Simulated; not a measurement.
# Si2SmAg2, PBE: a self-consistent calculation at fixed positions

Program: an electronic-structure code (development build), plane waves with its own PAW datasets. The cell is strained, with displaced atoms. It was generated, and needn't be a real material.

## Input

Lengths are in Å, energies in eV and positions fractional. Keys for the starting density, mixing and convergence are left out.

```yaml
crystal:
  lattice:
    - [0.035009, 4.227363, 0.076971]
    - [4.138895, 0.035009, 0.003339]
    - [2.082672, 2.032503, -5.232042]
  atoms:
    - { symbol: Si, position: [0.35316, 0.43834, 0.230144] }
    - { symbol: Si, position: [0.611232, 0.654841, 0.748209] }
    - { symbol: Sm, position: [0.990681, 0.940317, 0.002705] }
    - { symbol: Ag, position: [0.773253, 0.238047, 0.503057] }
    - { symbol: Ag, position: [0.26238, 0.748749, 0.487188] }
kpoints:
  mp_grid: { grid: [5, 5, 4], shift: [0.0, 0.0, 0.0] }
magnetization:
  spin_polarized: false
scf:
  occupations: { method: fermi_dirac, width: 0.0618 }
  lower_state_search: "off"
hamiltonian:
  pseudopotentials: { kind: paw }
  xc: pbe
basis:
  ecutwfc: 420
```

## Result

- Free energy: -24693.4988 eV per cell, -4938.6998 eV per atom (its zero depends on the PAW datasets)
- Energy extrapolated to zero smearing: -24693.3251 eV per cell
- Valence electrons: 62
- k-points at the start of the run: 51
- Spin: not polarised

Electrons near each atom are the smooth valence density's integral over a sphere (radii in Å: Si 1.40, Sm 1.40, Ag 1.40). The spheres may overlap, only waves up to 11 Å⁻¹ are summed, and the values aren't ionic charges.

| Atom | Electrons |
|---|---|
| Si 1 | 3.65 |
| Si 2 | 3.60 |
| Sm 3 | 13.73 |
| Ag 4 | 18.41 |
| Ag 5 | 18.43 |

Long-wave Fourier components of the smooth valence density, as the integral over the cell of the density times exp(-iG·r), in electrons:

| h k l | d, Å | Re | Im |
|---|---|---|---|
| 0 0 1 | 5.269 | -19.8 | -1.21 |
| 1 0 0 | 3.972 | 9.17 | 0.21 |
| 1 0 1 | 3.872 | 5.37 | 0.11 |
| 0 1 0 | 3.854 | 8.08 | 4.86 |
| 0 1 1 | 3.851 | 7.98 | 4.40 |
| 1 1 1 | 2.981 | -15.1 | 4.22 |
| 1 -1 0 | 2.932 | -14.7 | 2.01 |
| 1 0 -1 | 2.752 | 9.39 | 0.59 |
| 0 1 -1 | 2.680 | 5.93 | 2.62 |
| 0 1 2 | 2.677 | 6.70 | 2.25 |
| 1 0 2 | 2.654 | 11.4 | 0.23 |
| 0 0 2 | 2.635 | 28.6 | 0.91 |
| 1 1 0 | 2.625 | 29.4 | 1.55 |
| 1 -1 -1 | 2.590 | 28.8 | -6.34 |

This state isn't known to be the ground state. Spin polarisation was switched off, and a magnetic state may lie much lower.
